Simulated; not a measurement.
# EuSe, a composed functional: a self-consistent calculation at fixed positions

Program: an electronic-structure code (development build), plane waves with its own PAW datasets. The cell is a known structure type with other elements put in, then strained and with its atoms displaced. It was generated, and needn't be a real material.

## Input

Lengths are in Å, energies in eV and positions fractional. Keys for the starting density, mixing and convergence are left out.

```yaml
crystal:
  lattice:
    - [-0.003715, 2.851088, 2.904883]
    - [2.882198, -0.11817, 3.019338]
    - [2.839462, 2.922808, -0.075434]
  atoms:
    - { symbol: Eu, position: [0.945156, 0.016122, 0.047967] }
    - { symbol: Se, position: [0.6462, 0.496956, 0.487617] }
kpoints:
  mp_grid: { grid: [5, 5, 5], shift: [0.0, 0.5, 0.0] }
magnetization:
  spin_polarized: false
scf:
  occupations: { method: cold, width: 0.0997 }
hamiltonian:
  pseudopotentials: { kind: paw }
  xc: { exchange: r2scan, correlation: pbe }
basis:
  ecutwfc: 500
```

## Result

- Free energy: -14252.7192 eV per cell, -7126.3596 eV per atom (its zero depends on the PAW datasets)
- Energy extrapolated to zero smearing: -14252.7160 eV per cell
- Valence electrons: 33
- k-points at the start of the run: 63
- Spin: not polarised

Electrons near each atom are the smooth valence density's integral over a sphere (radii in Å: Eu 1.40, Se 1.40). The spheres may overlap, only waves up to 11 Å⁻¹ are summed, and the values aren't ionic charges.

| Atom | Electrons |
|---|---|
| Eu 1 | 14.96 |
| Se 2 | 15.40 |

Long-wave Fourier components of the smooth valence density, as its integral over the cell times exp(-iG·r), in electrons:

| h k l | d, Å | Re | Im |
|---|---|---|---|
| 0 1 0 | 3.492 | -1.17 | -1.34 |
| 0 0 1 | 3.424 | -1.58 | -4.14 |
| 1 0 0 | 3.320 | 2.85 | 12.9 |
| 1 1 1 | 3.314 | 2.56 | 7.96 |
| 1 1 0 | 2.995 | 16.2 | -6.26 |
| 1 0 1 | 2.941 | 16.7 | -7.66 |
| 0 1 1 | 2.862 | 19.1 | -2.61 |
| 0 1 -1 | 2.169 | 14.9 | 0.83 |
| 1 2 1 | 2.082 | 11.8 | -6.77 |
| 1 -1 0 | 2.067 | 10.4 | -3.78 |
| 1 0 -1 | 2.056 | 9.28 | -2.96 |
| 1 1 2 | 2.036 | 11.5 | -7.49 |
| 2 1 1 | 2.035 | 4.53 | -6.06 |
| 1 2 0 | 1.837 | 0.64 | 6.13 |

A later search on this cell and these settings reached a state 1.0 meV per atom lower, so the state above isn't the ground state.
